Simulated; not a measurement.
# Ho2Cl2O4H4, r2SCAN +U: a self-consistent calculation at fixed positions

Program: an electronic-structure code (development build), plane waves with its own PAW datasets. The cell is a slab in vacuum. It was generated, and needn't be a real material.

## Input

Lengths are in Å, energies in eV and positions fractional. Keys for the starting density, mixing and convergence are left out.

```yaml
crystal:
  lattice:
    - [7.063271, 0.0, 0.0]
    - [1.901719, 6.384758, 0.0]
    - [0.0, 0.0, 19.60416977]
  atoms:
    - { symbol: Ho, position: [0.787535, 0.100241, 0.47139268] }
    - { symbol: Ho, position: [0.357403, 0.861198, 0.45379333] }
    - { symbol: Cl, position: [0.97479, 0.370103, 0.54171496] }
    - { symbol: Cl, position: [0.456262, 0.503404, 0.54391368] }
    - { symbol: O, position: [0.067704, 0.865439, 0.51703598] }
    - { symbol: O, position: [0.353291, 0.016752, 0.56641877] }
    - { symbol: H, position: [0.051648, 0.722366, 0.52131178] }
    - { symbol: H, position: [0.368095, 0.157151, 0.56175826] }
    - { symbol: O, position: [0.467891, 0.156415, 0.43358123] }
    - { symbol: O, position: [0.690682, 0.787608, 0.49373217] }
    - { symbol: H, position: [0.371234, 0.295589, 0.44966594] }
    - { symbol: H, position: [0.779254, 0.670888, 0.47332135] }
kpoints:
  mp_grid: { grid: [3, 3, 1], shift: [0.5, 0.5, 0.0] }
magnetization:
  spin_polarized: false
scf:
  occupations: { method: fermi_dirac }
hamiltonian:
  pseudopotentials: { kind: paw }
  xc: r2scan
  hubbard: { projectors: atomic, sites: [{ species: Ho, l: f, u_eff: 3.57 }] }
efield:
  axis: 3
  dipole_correction: true
basis:
  ecutwfc: 500
```

## Result

- Free energy: -27165.0023 eV per cell, -2263.7502 eV per atom (its zero depends on the PAW datasets)
- Energy extrapolated to zero smearing: -27164.8658 eV per cell
- Valence electrons: 84
- k-points at the start of the run: 5
- Spin: not polarised

Electrons near each atom are the smooth valence density's integral over a sphere (radii in Å: Ho 1.40, Cl 1.28, O 0.95, H 0.66). The spheres may overlap, only waves up to 11 Å⁻¹ are summed, and the values aren't ionic charges.

| Atom | Electrons |
|---|---|
| Ho 1 | 18.71 |
| Ho 2 | 18.74 |
| Cl 3 | 6.12 |
| Cl 4 | 6.15 |
| O 5 | 5.79 |
| O 6 | 5.66 |
| H 7 | 0.97 |
| H 8 | 1.04 |
| O 9 | 5.80 |
| O 10 | 5.84 |
| H 11 | 0.89 |
| H 12 | 1.14 |

Eigenvalues of the Hubbard occupation matrices (for one spin):

- Ho 1 4f: 0.02 0.17 1.00 1.00 1.00 1.00 1.00
- Ho 2 4f: 0.02 0.16 1.00 1.00 1.00 1.00 1.00

Long-wave Fourier components of the smooth valence density, as its integral over the cell times exp(-iG·r), in electrons:

| h k l | d, Å | Re | Im |
|---|---|---|---|
| 0 0 1 | 19.604 | -80.1 | -5.11 |
| 0 0 2 | 9.802 | 69.3 | 9.73 |
| 1 0 0 | 6.769 | -13.5 | -0.63 |
| 0 0 3 | 6.535 | -53.7 | -13.5 |
| 1 0 1 | 6.399 | 13.5 | 3.86 |
| 1 0 -1 | 6.399 | 10.7 | -4.44 |
| 0 1 0 | 6.385 | 30.1 | 3.51 |
| 0 1 1 | 6.071 | -27.6 | -10.7 |
| 0 1 -1 | 6.071 | -29.8 | 3.17 |
| 1 0 2 | 5.570 | -10.9 | -4.83 |
| 1 0 -2 | 5.570 | -5.53 | 10.5 |
| 1 1 0 | 5.493 | 8.88 | -6.53 |
| 0 1 2 | 5.350 | 22.7 | 17.6 |
| 0 1 -2 | 5.350 | 27.0 | -8.57 |

This state isn't known to be the ground state.
